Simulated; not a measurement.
# DyBrNi2O4, r2SCAN: a self-consistent calculation at fixed positions

Program: an electronic-structure code (development build), plane waves with its own PAW datasets. The cell is a known structure type with other elements put in, at an estimated volume. It was generated, and needn't be a real material.

## Input

Lengths are in Å, energies in eV and positions fractional. Keys for the starting density, mixing and convergence are left out.

```yaml
crystal:
  lattice:
    - [3.516215, 0.0, 0.0]
    - [0.0, 3.516215, 0.0]
    - [0.0, 0.0, 8.30302]
  atoms:
    - { symbol: Dy, position: [0.0, 0.0, 0.0] }
    - { symbol: Br, position: [0.0, 0.0, 0.5] }
    - { symbol: Ni, position: [0.5, 0.5, 0.7277] }
    - { symbol: Ni, position: [0.5, 0.5, 0.2723] }
    - { symbol: O, position: [0.5, 0.0, 0.85] }
    - { symbol: O, position: [0.0, 0.5, 0.85] }
    - { symbol: O, position: [0.5, 0.0, 0.15] }
    - { symbol: O, position: [0.0, 0.5, 0.15] }
kpoints:
  mp_grid: { grid: [5, 5, 2], shift: [0.5, 0.5, 0.5] }
magnetization:
  spin_polarized: false
scf:
  occupations: { method: fermi_dirac, width: 0.0358 }
  lower_state_search: standard
hamiltonian:
  pseudopotentials: { kind: paw }
  xc: r2scan
basis:
  ecutwfc: 500
```

## Result

- Free energy: -27369.7738 eV per cell, -3421.2217 eV per atom (its zero depends on the PAW datasets)
- Energy extrapolated to zero smearing: -27369.7549 eV per cell
- Valence electrons: 87
- k-points at the start of the run: 25 (the crystal's symmetry wasn't imposed)
- Spin: not polarised

Electrons near each atom are the smooth valence density's integral over a sphere (radii in Å: Dy 1.40, Br 1.40, Ni 1.38, O 0.95). The spheres may overlap, only waves up to 11 Å⁻¹ are summed, and the values aren't ionic charges.

| Atom | Electrons |
|---|---|
| Dy 1 | 18.52 |
| Br 2 | 6.09 |
| Ni 3 | 17.43 |
| Ni 4 | 17.43 |
| O 5 | 5.70 |
| O 6 | 5.70 |
| O 7 | 5.70 |
| O 8 | 5.70 |

Long-wave Fourier components of the smooth valence density, as its integral over the cell times exp(-iG·r), in electrons:

| h k l | d, Å | Re | Im |
|---|---|---|---|
| 0 0 1 | 8.303 | 21.1 | 0.00 |
| 0 0 2 | 4.152 | -16.0 | 0.00 |
| 0 1 0 | 3.516 | -11.0 | 0.00 |
| 1 0 0 | 3.516 | -11.0 | 0.00 |
| 0 1 1 | 3.238 | 13.9 | 0.00 |
| 0 1 -1 | 3.238 | 13.9 | 0.00 |
| 1 0 1 | 3.238 | 13.8 | 0.00 |
| 1 0 -1 | 3.238 | 13.8 | 0.00 |
| 0 0 3 | 2.768 | 3.72 | 0.00 |
| 0 1 2 | 2.683 | 38.3 | 0.00 |
| 0 1 -2 | 2.683 | 38.3 | 0.00 |
| 1 0 2 | 2.683 | 38.3 | 0.00 |
| 1 0 -2 | 2.683 | 38.3 | 0.00 |
| 1 1 0 | 2.486 | 21.5 | 0.00 |

This state isn't known to be the ground state.
